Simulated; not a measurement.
# Ge3VRh4, a composed functional: a self-consistent calculation at fixed positions

Program: an electronic-structure code (development build), plane waves with its own PAW datasets. The cell is a crystal's, with a point defect. It was generated, and needn't be a real material.

## Input

Lengths are in Å, energies in eV and positions fractional. Keys for the starting density, mixing and convergence are left out.

```yaml
crystal:
  lattice:
    - [3.848267, -0.001471, -0.002706]
    - [1.926355, -5.800986, 0.003616]
    - [0.004003, 0.00487, -5.69008]
  atoms:
    - { symbol: Ge, position: [0.401912, 0.19557, 0.436462] }
    - { symbol: Ge, position: [0.586207, 0.801312, 0.956536] }
    - { symbol: V, position: [0.603607, 0.803882, 0.559225] }
    - { symbol: Ge, position: [0.384839, 0.192033, 0.055164] }
    - { symbol: Rh, position: [0.052445, 0.910602, 0.271118] }
    - { symbol: Rh, position: [0.961433, 0.10188, 0.740669] }
    - { symbol: Rh, position: [0.213079, 0.557149, 0.754873] }
    - { symbol: Rh, position: [0.782128, 0.455434, 0.253831] }
kpoints:
  mp_grid: { grid: [5, 3, 3], shift: [0.0, 0.0, 0.0] }
magnetization:
  spin_polarized: false
scf:
  occupations: { method: fermi_dirac, width: 0.0931 }
  lower_state_search: "off"
hamiltonian:
  pseudopotentials: { kind: paw }
  xc: { exchange: r2scan, correlation: pbe }
basis:
  ecutwfc: 500
```

## Result

- Free energy: -41481.4246 eV per cell, -5185.1781 eV per atom (its zero depends on the PAW datasets)
- Energy extrapolated to zero smearing: -41481.3406 eV per cell
- Valence electrons: 123
- k-points at the start of the run: 23
- Spin: not polarised

Electrons near each atom are the smooth valence density's integral over a sphere (radii in Å: Ge 1.40, V 1.40, Rh 1.40). The spheres may overlap, only waves up to 11 Å⁻¹ are summed, and the values aren't ionic charges.

| Atom | Electrons |
|---|---|
| Ge 1 | 13.52 |
| Ge 2 | 13.40 |
| V 3 | 12.45 |
| Ge 4 | 13.43 |
| Rh 5 | 16.29 |
| Rh 6 | 16.25 |
| Rh 7 | 16.13 |
| Rh 8 | 16.16 |

Long-wave Fourier components of the smooth valence density, as its integral over the cell times exp(-iG·r), in electrons:

| h k l | d, Å | Re | Im |
|---|---|---|---|
| 0 1 0 | 5.800 | 12.5 | -0.65 |
| 0 0 1 | 5.690 | -1.12 | -1.42 |
| 0 1 -1 | 4.065 | 5.85 | 1.88 |
| 0 1 1 | 4.058 | -9.01 | 0.31 |
| 1 1 0 | 3.653 | -8.27 | -3.06 |
| 1 0 0 | 3.652 | -4.36 | -2.99 |
| 1 0 1 | 3.076 | 4.23 | 0.52 |
| 1 1 1 | 3.075 | -11.2 | -0.72 |
| 1 1 -1 | 3.073 | 4.48 | -3.75 |
| 1 0 -1 | 3.071 | -10.9 | -2.57 |
| 0 2 0 | 2.900 | -3.99 | -3.42 |
| 0 0 2 | 2.845 | -13.0 | 2.81 |
| 1 2 0 | 2.729 | 12.6 | 0.96 |
| 1 -1 0 | 2.727 | 12.3 | -1.70 |

This state isn't known to be the ground state.
